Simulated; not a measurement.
# La2Cu8P6, a composed functional: a self-consistent calculation at fixed positions

Program: an electronic-structure code (development build), plane waves with its own PAW datasets. The cell is strained, with displaced atoms. It was generated, and needn't be a real material.

## Input

Lengths are in Å, energies in eV and positions fractional. Keys for the starting density, mixing and convergence are left out.

```yaml
crystal:
  lattice:
    - [5.865723, -0.019928, 0.079062]
    - [-0.019928, 5.604925, 0.159526]
    - [0.100437, 0.202656, 7.59194]
  atoms:
    - { symbol: La, position: [0.257567, 0.260786, 0.988599] }
    - { symbol: La, position: [0.724043, 0.791685, 0.992305] }
    - { symbol: Cu, position: [0.467434, 0.008252, 0.662967] }
    - { symbol: Cu, position: [0.494126, 0.49231, 0.669691] }
    - { symbol: Cu, position: [0.956364, 0.448741, 0.66082] }
    - { symbol: Cu, position: [0.015192, 0.989458, 0.680138] }
    - { symbol: Cu, position: [0.975938, 0.998566, 0.370715] }
    - { symbol: Cu, position: [0.969776, 0.500299, 0.353906] }
    - { symbol: Cu, position: [0.48889, 0.506375, 0.317039] }
    - { symbol: Cu, position: [0.546917, 0.989245, 0.329089] }
    - { symbol: P, position: [0.728734, 0.248692, 0.838788] }
    - { symbol: P, position: [0.250805, 0.744521, 0.872563] }
    - { symbol: P, position: [0.224068, 0.746086, 0.12245] }
    - { symbol: P, position: [0.695993, 0.230955, 0.160838] }
    - { symbol: P, position: [0.237945, 0.235009, 0.425745] }
    - { symbol: P, position: [0.746592, 0.730112, 0.522435] }
kpoints:
  mp_grid: { grid: [3, 3, 3], shift: [0.0, 0.0, 0.0] }
magnetization:
  spin_polarized: false
scf:
  occupations: { method: fermi_dirac }
  lower_state_search: "off"
hamiltonian:
  pseudopotentials: { kind: paw }
  xc: { exchange: rpw86, correlation: none }
basis:
  ecutwfc: 420
```

## Result

- Free energy: -69881.9180 eV per cell, -4367.6199 eV per atom (its zero depends on the PAW datasets)
- Energy extrapolated to zero smearing: -69881.8516 eV per cell
- Valence electrons: 204
- k-points at the start of the run: 14
- Spin: not polarised

Electrons near each atom are the smooth valence density's integral over a sphere (radii in Å: La 1.40, Cu 1.40, P 1.39). The spheres may overlap, only waves up to 11 Å⁻¹ are summed, and the values aren't ionic charges.

| Atom | Electrons |
|---|---|
| La 1 | 8.37 |
| La 2 | 8.35 |
| Cu 3 | 18.68 |
| Cu 4 | 18.77 |
| Cu 5 | 18.93 |
| Cu 6 | 18.74 |
| Cu 7 | 18.98 |
| Cu 8 | 18.83 |
| Cu 9 | 18.82 |
| Cu 10 | 19.13 |
| P 11 | 5.02 |
| P 12 | 5.29 |
| P 13 | 5.18 |
| P 14 | 5.17 |
| P 15 | 5.09 |
| P 16 | 5.12 |

Long-wave Fourier components of the smooth valence density, as its integral over the cell times exp(-iG·r), in electrons:

| h k l | d, Å | Re | Im |
|---|---|---|---|
| 0 0 1 | 7.581 | -54.2 | 2.96 |
| 1 0 0 | 5.864 | -2.79 | 8.36 |
| 0 1 0 | 5.598 | 2.52 | -4.32 |
| 1 0 1 | 4.700 | -1.31 | -2.54 |
| 0 1 1 | 4.627 | 4.69 | 5.52 |
| 1 0 -1 | 4.579 | -14.8 | -11.1 |
| 0 1 -1 | 4.389 | -5.10 | 0.31 |
| 1 -1 0 | 4.066 | 7.29 | 1.60 |
| 1 1 0 | 4.033 | -3.04 | -4.23 |
| 0 0 2 | 3.791 | -44.3 | 5.02 |
| 1 1 1 | 3.650 | 13.2 | 11.0 |
| 1 -1 -1 | 3.615 | -9.88 | 0.90 |
| 1 -1 1 | 3.551 | 10.7 | 2.57 |
| 1 1 -1 | 3.478 | -11.7 | 2.47 |

This state isn't known to be the ground state.
